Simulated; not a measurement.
# Mn2S4H4, r2SCAN: a self-consistent calculation at fixed positions

Program: an electronic-structure code (development build), plane waves with its own PAW datasets. The cell is a known structure type with other elements put in, then strained and with its atoms displaced. It was generated, and needn't be a real material.

## Input

Lengths are in Å, energies in eV and positions fractional. Keys for the starting density, mixing and convergence are left out.

```yaml
crystal:
  lattice:
    - [-0.000598, 0.00086, 4.944639]
    - [5.852852, -0.001314, -0.000708]
    - [2.925532, 5.312162, -2.47175]
  atoms:
    - { symbol: Mn, position: [0.237102, 0.018522, 0.990763] }
    - { symbol: Mn, position: [0.729466, 0.972962, 0.993985] }
    - { symbol: S, position: [0.933825, 0.28281, 0.802697] }
    - { symbol: S, position: [0.099334, 0.716418, 0.18225] }
    - { symbol: S, position: [0.598387, 0.092787, 0.187592] }
    - { symbol: S, position: [0.395391, 0.915438, 0.811238] }
    - { symbol: H, position: [0.137734, 0.178348, 0.300031] }
    - { symbol: H, position: [0.852646, 0.798706, 0.689319] }
    - { symbol: H, position: [0.381759, 0.492073, 0.670383] }
    - { symbol: H, position: [0.611459, 0.506691, 0.290909] }
kpoints:
  mp_grid: { grid: [4, 4, 4], shift: [0.0, 0.0, 0.5] }
magnetization:
  spin_polarized: false
scf:
  occupations: { method: gaussian, width: 0.0328 }
  lower_state_search: "off"
hamiltonian:
  pseudopotentials: { kind: paw }
  xc: r2scan
basis:
  ecutwfc: 500
```

## Result

- Free energy: -11482.8412 eV per cell, -1148.2841 eV per atom (its zero depends on the PAW datasets)
- Energy extrapolated to zero smearing: -11482.8395 eV per cell
- Valence electrons: 58
- k-points at the start of the run: 32
- Spin: not polarised

Electrons near each atom are the smooth valence density's integral over a sphere (radii in Å: Mn 1.40, S 1.32, H 0.66). The spheres may overlap, only waves up to 11 Å⁻¹ are summed, and the values aren't ionic charges.

| Atom | Electrons |
|---|---|
| Mn 1 | 17.15 |
| Mn 2 | 16.63 |
| S 3 | 6.14 |
| S 4 | 5.83 |
| S 5 | 5.76 |
| S 6 | 6.40 |
| H 7 | 0.45 |
| H 8 | 0.45 |
| H 9 | 0.45 |
| H 10 | 0.45 |

Long-wave Fourier components of the smooth valence density, as its integral over the cell times exp(-iG·r), in electrons:

| h k l | d, Å | Re | Im |
|---|---|---|---|
| 0 0 1 | 5.313 | 31.7 | 1.31 |
| 0 1 0 | 5.128 | 30.4 | 0.55 |
| 0 1 1 | 5.126 | 30.6 | 2.23 |
| 1 0 0 | 4.484 | -0.33 | -0.93 |
| 1 0 -1 | 4.482 | -1.22 | -1.06 |
| 1 -1 -1 | 3.778 | 2.04 | -0.55 |
| 1 1 0 | 3.777 | -4.02 | -0.78 |
| 1 -1 0 | 3.080 | -4.08 | 0.24 |
| 1 1 -1 | 3.078 | -11.5 | 0.34 |
| 1 1 1 | 3.078 | 3.90 | -1.21 |
| 1 -1 -2 | 3.078 | 8.81 | -0.62 |
| 0 1 -1 | 3.031 | 21.4 | -0.42 |
| 0 1 2 | 3.030 | 21.2 | 3.38 |
| 0 2 1 | 2.926 | 12.2 | 1.83 |

This state isn't known to be the ground state.
